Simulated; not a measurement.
# Al2PdGe2, a composed functional: a self-consistent calculation at fixed positions

Program: an electronic-structure code (development build), plane waves with its own PAW datasets. The cell is a known structure type with other elements put in, at an estimated volume. It was generated, and needn't be a real material.

## Input

Lengths are in Å, energies in eV and positions fractional. Keys for the starting density, mixing and convergence are left out.

```yaml
crystal:
  lattice:
    - [4.019135, 0.0, 0.0]
    - [-2.009568, 3.480677, 0.0]
    - [0.0, 0.0, 6.391004]
  atoms:
    - { symbol: Al, position: [0.3333, 0.6667, 0.6415] }
    - { symbol: Al, position: [0.6667, 0.3333, 0.3585] }
    - { symbol: Pd, position: [0.0, 0.0, 0.0] }
    - { symbol: Ge, position: [0.3333, 0.6667, 0.25137] }
    - { symbol: Ge, position: [0.6667, 0.3333, 0.74863] }
kpoints:
  mp_grid: { grid: [5, 5, 3], shift: [0.0, 0.0, 0.5] }
magnetization:
  spin_polarized: false
scf:
  occupations: { method: methfessel_paxton, width: 0.0426 }
  lower_state_search: "off"
hamiltonian:
  pseudopotentials: { kind: paw }
  xc:
    exchange: { pbe: { weight: 1.0, kappa: 0.908, mu: 0.174 } }
    correlation: lyp
basis:
  ecutwfc: 420
```

## Result

- Free energy: -16546.7475 eV per cell, -3309.3495 eV per atom (its zero depends on the PAW datasets)
- Energy extrapolated to zero smearing: -16546.7474 eV per cell
- Valence electrons: 52
- k-points at the start of the run: 24
- Spin: not polarised

Electrons near each atom are the smooth valence density's integral over a sphere (radii in Å: Al 1.40, Pd 1.40, Ge 1.40). The spheres may overlap, only waves up to 11 Å⁻¹ are summed, and the values aren't ionic charges.

| Atom | Electrons |
|---|---|
| Al 1 | 2.33 |
| Al 2 | 2.33 |
| Pd 3 | 17.15 |
| Ge 4 | 13.22 |
| Ge 5 | 13.22 |

Long-wave Fourier components of the smooth valence density, as its integral over the cell times exp(-iG·r), in electrons:

| h k l | d, Å | Re | Im |
|---|---|---|---|
| 0 0 1 | 6.391 | 13.4 | 0.00 |
| 0 1 0 | 3.481 | 1.57 | 0.00 |
| 1 0 0 | 3.481 | 1.57 | 0.00 |
| 1 -1 0 | 3.481 | 1.56 | 0.00 |
| 0 0 2 | 3.196 | -8.14 | 0.00 |
| 0 1 1 | 3.057 | 28.6 | 0.00 |
| 0 1 -1 | 3.057 | -3.94 | 0.00 |
| 1 0 1 | 3.057 | -3.94 | 0.00 |
| 1 0 -1 | 3.057 | 28.6 | 0.00 |
| 1 -1 1 | 3.057 | 28.6 | 0.00 |
| 1 -1 -1 | 3.057 | -3.94 | 0.00 |
| 0 1 2 | 2.354 | 17.2 | 0.00 |
| 0 1 -2 | 2.354 | 17.7 | 0.00 |
| 1 0 2 | 2.354 | 17.7 | 0.00 |

This state isn't known to be the ground state.
